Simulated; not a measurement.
# B3CaBa4N6, r2SCAN: a self-consistent calculation at fixed positions

Program: an electronic-structure code (development build), plane waves with its own PAW datasets. The cell is a slab in vacuum. It was generated, and needn't be a real material.

## Input

Lengths are in Å, energies in eV and positions fractional. Keys for the starting density, mixing and convergence are left out.

```yaml
crystal:
  lattice:
    - [6.775008, 0.0, 0.0]
    - [-2.059902, -6.419254, 0.0]
    - [0.0, 0.0, 18.73141895]
  atoms:
    - { symbol: B, position: [0.1141, 0.095768, 0.59781236] }
    - { symbol: B, position: [0.322393, 0.821205, 0.4542779] }
    - { symbol: B, position: [0.800554, 0.30916, 0.44628836] }
    - { symbol: Ca, position: [0.574633, 0.572372, 0.5976558] }
    - { symbol: Ba, position: [0.337765, 0.327494, 0.44925216] }
    - { symbol: Ba, position: [0.825959, 0.852006, 0.45441614] }
    - { symbol: Ba, position: [0.084517, 0.569229, 0.60659719] }
    - { symbol: Ba, position: [0.593294, 0.102474, 0.60063626] }
    - { symbol: "N", position: [0.914718, 0.952876, 0.601016] }
    - { symbol: "N", position: [0.234958, 0.923608, 0.39340281] }
    - { symbol: "N", position: [0.281411, 0.281601, 0.59584953] }
    - { symbol: "N", position: [0.420821, 0.750788, 0.50896554] }
    - { symbol: "N", position: [0.930352, 0.24383, 0.40418295] }
    - { symbol: "N", position: [0.755655, 0.423831, 0.49388335] }
kpoints:
  mp_grid: { grid: [3, 3, 1], shift: [0.0, 0.5, 0.0] }
magnetization:
  spin_polarized: false
scf:
  occupations: { method: fermi_dirac }
hamiltonian:
  pseudopotentials: { kind: paw }
  xc: r2scan
basis:
  ecutwfc: 500
```

## Result

- Free energy: -28466.8766 eV per cell, -2033.3483 eV per atom (its zero depends on the PAW datasets)
- Energy extrapolated to zero smearing: -28466.8170 eV per cell
- Valence electrons: 89
- k-points at the start of the run: 5
- Spin: not polarised

Electrons near each atom are the smooth valence density's integral over a sphere (radii in Å: B 1.15, Ca 1.40, Ba 1.40, N 1.02). The spheres may overlap, only waves up to 11 Å⁻¹ are summed, and the values aren't ionic charges.

| Atom | Electrons |
|---|---|
| B 1 | 3.94 |
| B 2 | 3.66 |
| B 3 | 4.62 |
| Ca 4 | 8.52 |
| Ba 5 | 7.38 |
| Ba 6 | 7.39 |
| Ba 7 | 7.37 |
| Ba 8 | 7.41 |
| N 9 | 4.96 |
| N 10 | 4.69 |
| N 11 | 5.06 |
| N 12 | 5.05 |
| N 13 | 4.97 |
| N 14 | 5.16 |

Long-wave Fourier components of the smooth valence density, as its integral over the cell times exp(-iG·r), in electrons:

| h k l | d, Å | Re | Im |
|---|---|---|---|
| 0 0 1 | 18.731 | -75.8 | 11.1 |
| 0 0 2 | 9.366 | 43.2 | -14.8 |
| 1 0 0 | 6.451 | -2.11 | 0.45 |
| 0 1 0 | 6.419 | -1.17 | -3.13 |
| 0 0 3 | 6.244 | -7.30 | 9.07 |
| 1 0 1 | 6.099 | 1.00 | -4.99 |
| 1 0 -1 | 6.099 | 4.43 | 2.80 |
| 0 1 1 | 6.073 | 0.53 | -2.25 |
| 0 1 -1 | 6.073 | 2.67 | 6.76 |
| 1 -1 0 | 5.460 | 6.70 | 1.58 |
| 1 0 2 | 5.313 | -1.88 | 8.98 |
| 1 0 -2 | 5.313 | -6.47 | -3.69 |
| 0 1 2 | 5.295 | -0.88 | 6.75 |
| 0 1 -2 | 5.295 | -4.59 | -6.61 |

This state isn't known to be the ground state.
